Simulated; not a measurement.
# CoSc2O2H4, a composed functional: a self-consistent calculation at fixed positions

Program: an electronic-structure code (development build), plane waves with its own PAW datasets. The cell is a known structure type with other elements put in, at an estimated volume. It was generated, and needn't be a real material.

## Input

Lengths are in Å, energies in eV and positions fractional. Keys for the starting density, mixing and convergence are left out.

```yaml
crystal:
  lattice:
    - [3.48448317, 4.10862381, 0.0]
    - [3.48448317, -4.10862381, 0.0]
    - [0.4557887, 0.0, -3.41596311]
  atoms:
    - { symbol: Co, position: [0.0, 0.0, 0.0], spin: 3.0 }
    - { symbol: Sc, position: [0.2385, 0.2385, 0.4384] }
    - { symbol: Sc, position: [0.7615, 0.7615, 0.5616] }
    - { symbol: O, position: [0.2396, 0.7604, 0.0] }
    - { symbol: O, position: [0.7604, 0.2396, 0.0] }
    - { symbol: H, position: [0.399, 0.781, 0.861] }
    - { symbol: H, position: [0.219, 0.601, 0.139] }
    - { symbol: H, position: [0.601, 0.219, 0.139] }
    - { symbol: H, position: [0.781, 0.399, 0.861] }
kpoints:
  mp_grid: { grid: [4, 4, 5], shift: [0.0, 0.0, 0.5] }
magnetization:
  spin_polarized: true
scf:
  occupations: { method: fermi_dirac, width: 0.0139 }
hamiltonian:
  pseudopotentials: { kind: paw }
  xc:
    exchange: { pbe: { weight: 1.0, kappa: 1.117, mu: 0.2195 } }
    correlation: { pbe: 1.0 }
basis:
  ecutwfc: 420
```

## Result

- Free energy: -10599.8256 eV per cell, -1177.7584 eV per atom (its zero depends on the PAW datasets)
- Energy extrapolated to zero smearing: -10599.8243 eV per cell
- Valence electrons: 55
- k-points at the start of the run: 27
- Spin: collinear
- Total spin moment of the cell: about -0.5 μB

Electrons near each atom are the smooth valence density's integral over a sphere (radii in Å: Co 1.39, Sc 1.40, O 0.95, H 0.66). The spheres may overlap, only waves up to 11 Å⁻¹ are summed, and the values aren't ionic charges. The spin moments are the program's own, from other spheres that don't overlap.

| Atom | Electrons | Spin moment, μB |
|---|---|---|
| Co 1 | 17.27 | 0.04 |
| Sc 2 | 9.72 | -0.08 |
| Sc 3 | 9.72 | -0.08 |
| O 4 | 6.07 | 0.00 |
| O 5 | 6.07 | 0.00 |
| H 6 | 1.18 | 0.00 |
| H 7 | 1.18 | 0.00 |
| H 8 | 1.18 | 0.00 |
| H 9 | 1.18 | 0.00 |

Long-wave Fourier components of the smooth valence density, as its integral over the cell times exp(-iG·r), in electrons:

| h k l | d, Å | Re | Im |
|---|---|---|---|
| 0 1 0 | 5.288 | 16.4 | 0.00 |
| 1 0 0 | 5.288 | 16.4 | 0.00 |
| 1 -1 0 | 4.109 | 18.2 | 0.00 |
| 1 1 0 | 3.454 | 10.2 | 0.00 |
| 0 0 1 | 3.416 | 11.6 | 0.00 |
| 0 1 1 | 3.012 | 6.75 | 0.00 |
| 1 0 1 | 3.012 | 6.75 | 0.00 |
| 0 1 -1 | 2.745 | 15.9 | 0.00 |
| 1 0 -1 | 2.745 | 15.9 | 0.00 |
| 0 2 0 | 2.644 | -8.17 | 0.00 |
| 2 0 0 | 2.644 | -8.17 | 0.00 |
| 1 -1 1 | 2.627 | -7.58 | 0.00 |
| 1 -1 -1 | 2.627 | -7.58 | 0.00 |
| 1 1 1 | 2.607 | 30.8 | 0.00 |

This state isn't known to be the ground state.
